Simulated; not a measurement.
# Ca8In4, PBE: a self-consistent calculation at fixed positions

Program: an electronic-structure code (development build), plane waves with its own PAW datasets. The cell is strained, with displaced atoms. It was generated, and needn't be a real material.

## Input

Lengths are in Å, energies in eV and positions fractional. Keys for the starting density, mixing and convergence are left out.

```yaml
crystal:
  lattice:
    - [7.125532, 0.14989, 0.065433]
    - [0.110667, 5.306337, -0.148502]
    - [0.089852, -0.276198, 10.00962]
  atoms:
    - { symbol: Ca, position: [0.040679, 0.25291, 0.691345] }
    - { symbol: Ca, position: [0.4542, 0.763293, 0.196609] }
    - { symbol: Ca, position: [0.537284, 0.26096, 0.788467] }
    - { symbol: Ca, position: [0.975048, 0.763915, 0.290773] }
    - { symbol: In, position: [0.216971, 0.236842, 0.380145] }
    - { symbol: In, position: [0.268395, 0.749486, 0.888178] }
    - { symbol: In, position: [0.712375, 0.241773, 0.112989] }
    - { symbol: In, position: [0.768845, 0.752461, 0.621907] }
    - { symbol: Ca, position: [0.160581, 0.250688, 0.063739] }
    - { symbol: Ca, position: [0.315927, 0.75626, 0.558675] }
    - { symbol: Ca, position: [0.679142, 0.245678, 0.435689] }
    - { symbol: Ca, position: [0.81953, 0.757215, 0.931473] }
kpoints:
  mp_grid: { grid: [3, 4, 2], shift: [0.0, 0.0, 0.5] }
magnetization:
  spin_polarized: false
scf:
  occupations: { method: fermi_dirac }
  lower_state_search: "off"
hamiltonian:
  pseudopotentials: { kind: paw }
  xc: pbe
basis:
  ecutwfc: 420
```

## Result

- Free energy: -36930.6183 eV per cell, -3077.5515 eV per atom (its zero depends on the PAW datasets)
- Energy extrapolated to zero smearing: -36930.4590 eV per cell
- Valence electrons: 132
- k-points at the start of the run: 12
- Spin: not polarised

Electrons near each atom are the smooth valence density's integral over a sphere (radii in Å: Ca 1.40, In 1.40). The spheres may overlap, only waves up to 11 Å⁻¹ are summed, and the values aren't ionic charges.

| Atom | Electrons |
|---|---|
| Ca 1 | 8.39 |
| Ca 2 | 8.40 |
| Ca 3 | 8.39 |
| Ca 4 | 8.40 |
| In 5 | 11.51 |
| In 6 | 11.48 |
| In 7 | 11.49 |
| In 8 | 11.49 |
| Ca 9 | 8.43 |
| Ca 10 | 8.42 |
| Ca 11 | 8.41 |
| Ca 12 | 8.43 |

Long-wave Fourier components of the smooth valence density, as its integral over the cell times exp(-iG·r), in electrons:

| h k l | d, Å | Re | Im |
|---|---|---|---|
| 0 0 1 | 9.996 | 0.25 | -0.08 |
| 1 0 0 | 7.120 | 0.99 | -0.96 |
| 1 0 1 | 5.855 | -3.48 | -0.17 |
| 1 0 -1 | 5.745 | 0.53 | 1.02 |
| 0 1 0 | 5.297 | 3.11 | 0.00 |
| 0 0 2 | 4.998 | 0.59 | -1.95 |
| 0 1 -1 | 4.793 | 10.1 | 3.95 |
| 0 1 1 | 4.575 | -11.0 | -1.09 |
| 1 1 0 | 4.339 | 1.57 | -0.09 |
| 1 -1 0 | 4.165 | -0.74 | 0.02 |
| 1 0 2 | 4.130 | 16.2 | 0.80 |
| 1 0 -2 | 4.053 | -15.6 | -1.40 |
| 1 1 -1 | 4.030 | 7.52 | 2.97 |
| 1 1 1 | 3.932 | 6.08 | 0.59 |

This state isn't known to be the ground state.
